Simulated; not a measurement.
# SnMnNi2, a composed functional: a self-consistent calculation at fixed positions

Program: an electronic-structure code (development build), plane waves with its own PAW datasets. The cell is strained, with displaced atoms. It was generated, and needn't be a real material.

## Input

Lengths are in Å, energies in eV and positions fractional. Keys for the starting density, mixing and convergence are left out.

```yaml
crystal:
  lattice:
    - [-0.020397, 3.037706, 3.095638]
    - [3.059, -0.032463, 3.107704]
    - [3.038241, 3.029014, -0.011704]
  atoms:
    - { symbol: Sn, position: [0.533782, 0.482101, 0.458588] }
    - { symbol: Mn, position: [0.025357, 0.026658, 0.031859] }
    - { symbol: Ni, position: [0.256653, 0.260134, 0.273372] }
    - { symbol: Ni, position: [0.753339, 0.752117, 0.728623] }
kpoints:
  mp_grid: { grid: [3, 3, 3], shift: [0, 0, 0] }
magnetization:
  spin_polarized: false
scf:
  occupations: { method: fermi_dirac }
hamiltonian:
  pseudopotentials: { kind: paw }
  xc:
    exchange: pbe
    correlation: pbe
    exx: { coeff: 0.156, omega: 0.292 }
basis:
  ecutwfc: 420
```

## Result

The hybrid ran on the mesh above. Its free energy and density were then corrected to a 5×5×5 mesh, by adding the change that a PBE run showed between the two meshes.

- Free energy: -21599.3494 eV per cell, -5399.8374 eV per atom (its zero depends on the PAW datasets)
- Valence electrons: 65
- k-points at the start of the run: 14
- Spin: not polarised

Electrons near each atom are the smooth valence density's integral over a sphere (radii in Å: Sn 1.40, Mn 1.40, Ni 1.38). The spheres may overlap, only waves up to 11 Å⁻¹ are summed, and the values aren't ionic charges.

| Atom | Electrons |
|---|---|
| Sn 1 | 12.45 |
| Mn 2 | 14.39 |
| Ni 3 | 17.76 |
| Ni 4 | 17.73 |

Long-wave Fourier components of the smooth valence density, as its integral over the cell times exp(-iG·r), in electrons:

| h k l | d, Å | Re | Im |
|---|---|---|---|
| 0 1 0 | 3.572 | 1.27 | -2.94 |
| 1 0 0 | 3.554 | 1.88 | 0.15 |
| 0 0 1 | 3.540 | -1.91 | -4.66 |
| 1 1 1 | 3.522 | 5.83 | -7.61 |
| 1 1 0 | 3.107 | -9.30 | -2.34 |
| 0 1 1 | 3.059 | -9.75 | 0.46 |
| 1 0 1 | 3.049 | -9.16 | -2.31 |
| 0 1 -1 | 2.185 | 36.3 | -1.31 |
| 1 2 1 | 2.180 | 33.7 | -6.14 |
| 1 0 -1 | 2.180 | 35.6 | -2.86 |
| 1 -1 0 | 2.174 | 36.0 | -1.60 |
| 2 1 1 | 2.168 | 33.9 | -7.81 |
| 1 1 2 | 2.145 | 32.1 | -4.71 |
| 1 2 0 | 1.874 | 2.59 | -3.51 |

This state isn't known to be the ground state.
